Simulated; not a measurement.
# As4Sn2Zn2, a composed functional: a self-consistent calculation at fixed positions

Program: an electronic-structure code (development build), plane waves with its own PAW datasets. The cell is a known structure type with other elements put in, then strained and with its atoms displaced. It was generated, and needn't be a real material.

## Input

Lengths are in Å, energies in eV and positions fractional. Keys for the starting density, mixing and convergence are left out.

```yaml
crystal:
  lattice:
    - [-0.105598, 5.638692, 0.035824]
    - [5.717058, -0.105598, -0.011396]
    - [2.816935, 2.731324, -5.668992]
  atoms:
    - { symbol: As, position: [0.381368, 0.401286, 0.730117] }
    - { symbol: As, position: [0.592342, 0.102684, 0.274386] }
    - { symbol: As, position: [0.874958, 0.822155, 0.744672] }
    - { symbol: As, position: [0.129817, 0.622009, 0.269558] }
    - { symbol: Sn, position: [0.501261, 0.456795, 0.017538] }
    - { symbol: Sn, position: [0.311258, 0.75133, 0.492497] }
    - { symbol: Zn, position: [0.993728, 0.029138, 0.010442] }
    - { symbol: Zn, position: [0.771963, 0.281951, 0.476763] }
kpoints:
  mp_grid: { grid: [4, 4, 3], shift: [0.0, 0.5, 0.0] }
magnetization:
  spin_polarized: false
scf:
  occupations: { method: fermi_dirac }
  lower_state_search: "off"
hamiltonian:
  pseudopotentials: { kind: paw }
  xc: { exchange: r2scan, correlation: pbesol }
basis:
  ecutwfc: 500
```

## Result

- Free energy: -38234.8562 eV per cell, -4779.3570 eV per atom (its zero depends on the PAW datasets)
- Energy extrapolated to zero smearing: -38234.8560 eV per cell
- Valence electrons: 112
- k-points at the start of the run: 24
- Spin: not polarised

Electrons near each atom are the smooth valence density's integral over a sphere (radii in Å: As 1.40, Sn 1.40, Zn 1.40). The spheres may overlap, only waves up to 11 Å⁻¹ are summed, and the values aren't ionic charges.

| Atom | Electrons |
|---|---|
| As 1 | 14.66 |
| As 2 | 14.93 |
| As 3 | 14.26 |
| As 4 | 14.36 |
| Sn 5 | 12.58 |
| Sn 6 | 13.08 |
| Zn 7 | 11.14 |
| Zn 8 | 11.33 |

Long-wave Fourier components of the smooth valence density, as its integral over the cell times exp(-iG·r), in electrons:

| h k l | d, Å | Re | Im |
|---|---|---|---|
| 0 0 1 | 5.681 | -5.69 | -3.80 |
| 0 1 1 | 5.112 | -2.23 | -10.2 |
| 0 1 0 | 5.097 | -6.32 | 1.45 |
| 1 0 0 | 5.074 | -5.76 | -1.49 |
| 1 0 1 | 5.024 | 1.71 | 3.61 |
| 1 -1 0 | 4.089 | -0.60 | -0.14 |
| 1 1 1 | 3.940 | 0.94 | 2.08 |
| 1 -1 -1 | 3.337 | 33.4 | -45.7 |
| 1 -1 1 | 3.301 | 37.1 | 39.2 |
| 1 1 0 | 3.247 | 28.5 | 36.0 |
| 1 1 2 | 3.228 | 36.3 | -46.2 |
| 0 1 2 | 3.162 | 2.11 | -5.28 |
| 1 0 -1 | 3.162 | 4.71 | -1.24 |
| 0 1 -1 | 3.152 | 6.20 | 0.82 |

This state isn't known to be the ground state.
